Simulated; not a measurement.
# W2Mg2, PBEsol: a self-consistent calculation at fixed positions

Program: an electronic-structure code (development build), plane waves with its own PAW datasets. The cell matches entry 9015083 of the Crystallography Open Database, at 0.973 times its volume per atom.

## Input

Lengths are in Å, energies in eV and positions fractional. Keys for the starting density, mixing and convergence are left out.

```yaml
crystal:
  lattice:
    - [4.63814, 0.0, 0.0]
    - [0.0, 5.609374, 0.0]
    - [0.028087, 0.0, 4.875914]
  atoms:
    - { symbol: W, position: [0.0, 0.182, 0.25] }
    - { symbol: W, position: [0.0, 0.818, 0.75] }
    - { symbol: Mg, position: [0.5, 0.68, 0.25] }
    - { symbol: Mg, position: [0.5, 0.32, 0.75] }
kpoints:
  mp_grid: { grid: [4, 3, 4], shift: [0.0, 0.5, 0.5] }
magnetization:
  spin_polarized: false
scf:
  occupations: { method: fermi_dirac, width: 0.1244 }
  lower_state_search: "off"
hamiltonian:
  pseudopotentials: { kind: paw }
  xc: pbesol
basis:
  ecutwfc: 420
```

## Result

- Free energy: -24326.8630 eV per cell, -6081.7157 eV per atom (its zero depends on the PAW datasets)
- Energy extrapolated to zero smearing: -24326.7112 eV per cell
- Valence electrons: 48
- k-points at the start of the run: 16
- Spin: not polarised

Electrons near each atom are the smooth valence density's integral over a sphere (radii in Å: W 1.40, Mg 1.40). The spheres may overlap, only waves up to 11 Å⁻¹ are summed, and the values aren't ionic charges.

| Atom | Electrons |
|---|---|
| W 1 | 11.76 |
| W 2 | 11.76 |
| Mg 3 | 8.66 |
| Mg 4 | 8.66 |

Long-wave Fourier components of the smooth valence density, as its integral over the cell times exp(-iG·r), in electrons:

| h k l | d, Å | Re | Im |
|---|---|---|---|
| 0 1 0 | 5.609 | 2.11 | 0.00 |
| 1 0 0 | 4.638 | 4.21 | 0.00 |
| 0 1 1 | 3.680 | -2.10 | 0.00 |
| 0 1 -1 | 3.680 | 2.10 | 0.00 |
| 1 1 0 | 3.574 | 13.7 | 0.00 |
| 1 -1 0 | 3.574 | 13.7 | 0.00 |
| 1 1 1 | 2.889 | -24.9 | 0.00 |
| 1 -1 1 | 2.889 | 24.9 | 0.00 |
| 1 1 -1 | 2.877 | 24.8 | 0.00 |
| 1 -1 -1 | 2.877 | -24.8 | 0.00 |
| 0 2 0 | 2.805 | -17.2 | 0.00 |
| 0 0 2 | 2.438 | -23.6 | 0.00 |
| 0 2 1 | 2.431 | -18.1 | 0.00 |
| 0 2 -1 | 2.431 | 18.1 | 0.00 |

This state isn't known to be the ground state.
